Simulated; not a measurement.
# Er3Ga3Mg3, PBE: a self-consistent calculation at fixed positions

Program: an electronic-structure code (development build), plane waves with its own PAW datasets. The cell is a known structure type with other elements put in, at an estimated volume. It was generated, and needn't be a real material.

## Input

Lengths are in Å, energies in eV and positions fractional. Keys for the starting density, mixing and convergence are left out.

```yaml
crystal:
  lattice:
    - [3.61449071, 6.26047833, 0.0]
    - [-3.61449071, 6.26047833, 0.0]
    - [0.0, 0.0, 4.37953137]
  atoms:
    - { symbol: Er, position: [0.4232, 0.5768, 0.0] }
    - { symbol: Er, position: [0.5768, 0.0, 0.0] }
    - { symbol: Er, position: [0.0, 0.4232, 0.0] }
    - { symbol: Ga, position: [0.0, 0.0, 0.0] }
    - { symbol: Ga, position: [0.3333, 0.3334, 0.5] }
    - { symbol: Ga, position: [0.6667, 0.6666, 0.5] }
    - { symbol: Mg, position: [0.7567, 0.2433, 0.5] }
    - { symbol: Mg, position: [0.2433, 0.0, 0.5] }
    - { symbol: Mg, position: [0.0, 0.7567, 0.5] }
kpoints:
  mp_grid: { grid: [3, 3, 4], shift: [0.0, 0.0, 0.5] }
magnetization:
  spin_polarized: true
scf:
  occupations: { method: fermi_dirac }
hamiltonian:
  pseudopotentials: { kind: paw }
  xc: pbe
basis:
  ecutwfc: 420
```

## Result

- Free energy: -53386.3817 eV per cell, -5931.8202 eV per atom (its zero depends on the PAW datasets)
- Energy extrapolated to zero smearing: -53386.1485 eV per cell
- Valence electrons: 135
- k-points at the start of the run: 18 (the crystal's symmetry wasn't imposed)
- Spin: collinear
- Total spin moment of the cell: about 7.8 μB

Electrons near each atom are the smooth valence density's integral over a sphere (radii in Å: Er 1.40, Ga 1.40, Mg 1.40). The spheres may overlap, only waves up to 11 Å⁻¹ are summed, and the values aren't ionic charges. The spin moments are the program's own, from other spheres that don't overlap.

| Atom | Electrons | Spin moment, μB |
|---|---|---|
| Er 1 | 19.91 | 2.57 |
| Er 2 | 19.91 | 2.57 |
| Er 3 | 19.91 | 2.57 |
| Ga 4 | 12.14 | 0.00 |
| Ga 5 | 12.15 | 0.00 |
| Ga 6 | 12.15 | 0.00 |
| Mg 7 | 9.01 | 0.00 |
| Mg 8 | 9.01 | 0.00 |
| Mg 9 | 9.01 | 0.00 |

Long-wave Fourier components of the smooth valence density, as its integral over the cell times exp(-iG·r), in electrons:

| h k l | d, Å | Re | Im |
|---|---|---|---|
| 0 1 0 | 6.261 | -5.36 | 0.00 |
| 1 0 0 | 6.261 | -5.35 | 0.00 |
| 1 1 0 | 6.261 | -5.35 | 0.00 |
| 0 0 1 | 4.380 | 17.2 | 0.00 |
| 1 -1 0 | 3.615 | 3.84 | 13.5 |
| 1 2 0 | 3.615 | 3.84 | 13.5 |
| 2 1 0 | 3.615 | 3.84 | -13.5 |
| 0 1 1 | 3.589 | -0.70 | 0.00 |
| 0 1 -1 | 3.589 | -0.70 | 0.00 |
| 1 0 1 | 3.589 | -0.71 | 0.00 |
| 1 0 -1 | 3.589 | -0.71 | 0.00 |
| 1 1 1 | 3.589 | -0.71 | 0.00 |
| 1 1 -1 | 3.589 | -0.71 | 0.00 |
| 0 2 0 | 3.130 | 24.5 | 0.00 |

This state isn't known to be the ground state. An open f shell has many self-consistent states, and a run often ends in a higher one.
